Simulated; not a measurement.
# Sr2Zr2O6, PBE: a self-consistent calculation at fixed positions

Program: an electronic-structure code (development build), plane waves with its own PAW datasets. The cell is disordered. It was generated, and needn't be a real material.

## Input

Lengths are in Å, energies in eV and positions fractional. Keys for the starting density, mixing and convergence are left out.

```yaml
crystal:
  lattice:
    - [5.182416, -0.080682, -0.075553]
    - [-0.372278, 6.078156, 0.324502]
    - [-1.338973, -0.018076, 4.650443]
  atoms:
    - { symbol: Sr, position: [0.388988, 0.340162, 0.076336] }
    - { symbol: Sr, position: [0.958354, 0.950431, 0.162073] }
    - { symbol: Zr, position: [0.520625, 0.073203, 0.628175] }
    - { symbol: Zr, position: [0.313149, 0.61833, 0.541185] }
    - { symbol: O, position: [0.718893, 0.780877, 0.493821] }
    - { symbol: O, position: [0.82746, 0.356199, 0.456082] }
    - { symbol: O, position: [0.84272, 0.399432, 0.006568] }
    - { symbol: O, position: [0.861155, 0.597919, 0.755155] }
    - { symbol: O, position: [0.126441, 0.264482, 0.46189] }
    - { symbol: O, position: [0.996362, 0.161526, 0.723837] }
kpoints:
  mp_grid: { grid: [4, 3, 4], shift: [0.5, 0.0, 0.0] }
magnetization:
  spin_polarized: false
scf:
  occupations: { method: fermi_dirac }
  lower_state_search: "off"
hamiltonian:
  pseudopotentials: { kind: paw }
  xc: pbe
basis:
  ecutwfc: 420
```

## Result

- Free energy: -18845.5593 eV per cell, -1884.5559 eV per atom (its zero depends on the PAW datasets)
- Energy extrapolated to zero smearing: -18845.4221 eV per cell
- Valence electrons: 80
- k-points at the start of the run: 24
- Spin: not polarised

Electrons near each atom are the smooth valence density's integral over a sphere (radii in Å: Sr 1.40, Zr 1.40, O 0.95). The spheres may overlap, only waves up to 11 Å⁻¹ are summed, and the values aren't ionic charges.

| Atom | Electrons |
|---|---|
| Sr 1 | 8.35 |
| Sr 2 | 8.26 |
| Zr 3 | 10.09 |
| Zr 4 | 10.02 |
| O 5 | 5.58 |
| O 6 | 5.48 |
| O 7 | 5.48 |
| O 8 | 5.47 |
| O 9 | 5.65 |
| O 10 | 5.57 |

Long-wave Fourier components of the smooth valence density, as its integral over the cell times exp(-iG·r), in electrons:

| h k l | d, Å | Re | Im |
|---|---|---|---|
| 0 1 0 | 6.074 | -4.05 | -11.2 |
| 1 0 0 | 4.951 | 6.08 | 5.13 |
| 0 0 1 | 4.626 | -15.2 | 6.60 |
| 1 0 -1 | 4.001 | 7.23 | 4.58 |
| 1 -1 0 | 3.958 | 2.43 | 4.93 |
| 0 1 1 | 3.761 | -2.04 | -4.89 |
| 1 1 0 | 3.727 | -3.74 | -1.94 |
| 0 1 -1 | 3.605 | -0.88 | -4.17 |
| 1 -1 -1 | 3.485 | 6.16 | -3.39 |
| 1 1 -1 | 3.215 | 1.45 | 10.5 |
| 0 2 0 | 3.037 | -2.68 | -0.41 |
| 1 0 1 | 2.980 | 1.13 | 0.51 |
| 1 -1 1 | 2.685 | 4.15 | -17.5 |
| 1 1 1 | 2.666 | 8.39 | -2.55 |

This state isn't known to be the ground state.
